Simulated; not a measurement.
# Bi2Rb2F12, r2SCAN: a self-consistent calculation at fixed positions

Program: an electronic-structure code (development build), plane waves with its own PAW datasets. The cell is a known structure type with other elements put in, at an estimated volume, with no exact symmetry. It was generated, and needn't be a real material.

## Input

Lengths are in Å, energies in eV and positions fractional. Keys for the starting density, mixing and convergence are left out.

```yaml
crystal:
  lattice:
    - [5.38090017, 0.00246636, -0.05040076]
    - [0.00246636, 5.33821773, 0.15740394]
    - [-0.09670972, 0.30203195, 10.601357]
  atoms:
    - { symbol: Bi, position: [0.950529, 0.026252, 0.251548] }
    - { symbol: Bi, position: [0.02254, 0.994353, 0.759907] }
    - { symbol: Rb, position: [0.528753, 0.504439, 0.002402] }
    - { symbol: Rb, position: [0.466198, 0.535577, 0.51666] }
    - { symbol: F, position: [0.264645, 0.703926, 0.25764] }
    - { symbol: F, position: [0.719959, 0.699307, 0.721299] }
    - { symbol: F, position: [0.691305, 0.295693, 0.242355] }
    - { symbol: F, position: [0.249648, 0.28552, 0.750889] }
    - { symbol: F, position: [0.306391, 0.132639, 0.116675] }
    - { symbol: F, position: [0.098342, 0.755067, 0.885175] }
    - { symbol: F, position: [0.715072, 0.846057, 0.095566] }
    - { symbol: F, position: [0.905702, 0.264844, 0.889688] }
    - { symbol: F, position: [0.763115, 0.081151, 0.616029] }
    - { symbol: F, position: [0.881261, 0.747374, 0.390826] }
    - { symbol: F, position: [0.303429, 0.87386, 0.615396] }
    - { symbol: F, position: [0.11112, 0.32782, 0.397073] }
kpoints:
  mp_grid: { grid: [4, 4, 2], shift: [0.5, 0.0, 0.0] }
magnetization:
  spin_polarized: false
scf:
  occupations: { method: fermi_dirac }
  lower_state_search: "off"
hamiltonian:
  pseudopotentials: { kind: paw }
  xc: r2scan
basis:
  ecutwfc: 500
```

## Result

- Free energy: -41091.2832 eV per cell, -2568.2052 eV per atom (its zero depends on the PAW datasets)
- Energy extrapolated to zero smearing: -41091.2111 eV per cell
- Valence electrons: 132
- k-points at the start of the run: 16
- Spin: not polarised

Electrons near each atom are the smooth valence density's integral over a sphere (radii in Å: Bi 1.40, Rb 1.40, F 0.96). The spheres may overlap, only waves up to 11 Å⁻¹ are summed, and the values aren't ionic charges.

| Atom | Electrons |
|---|---|
| Bi 1 | 12.50 |
| Bi 2 | 13.05 |
| Rb 3 | 7.50 |
| Rb 4 | 7.51 |
| F 5 | 6.55 |
| F 6 | 6.61 |
| F 7 | 6.68 |
| F 8 | 6.71 |
| F 9 | 6.57 |
| F 10 | 6.79 |
| F 11 | 6.63 |
| F 12 | 6.66 |
| F 13 | 6.64 |
| F 14 | 6.65 |
| F 15 | 6.64 |
| F 16 | 6.57 |

Long-wave Fourier components of the smooth valence density, as its integral over the cell times exp(-iG·r), in electrons:

| h k l | d, Å | Re | Im |
|---|---|---|---|
| 0 0 1 | 10.586 | -0.34 | 1.68 |
| 1 0 0 | 5.380 | 20.1 | 1.80 |
| 0 1 0 | 5.332 | 16.9 | 2.83 |
| 0 0 2 | 5.293 | -25.4 | -2.34 |
| 0 1 1 | 4.877 | -1.03 | -0.58 |
| 1 0 -1 | 4.833 | -4.92 | -1.52 |
| 1 0 1 | 4.761 | 3.73 | 5.85 |
| 0 1 -1 | 4.655 | 4.20 | -6.90 |
| 0 1 2 | 3.870 | -18.8 | -13.0 |
| 1 0 -2 | 3.809 | -25.2 | -26.1 |
| 1 1 0 | 3.790 | 21.5 | 0.33 |
| 1 -1 0 | 3.784 | 26.4 | 6.22 |
| 1 0 2 | 3.739 | -18.5 | 27.1 |
| 0 1 -2 | 3.652 | -21.8 | 20.5 |

This state isn't known to be the ground state.
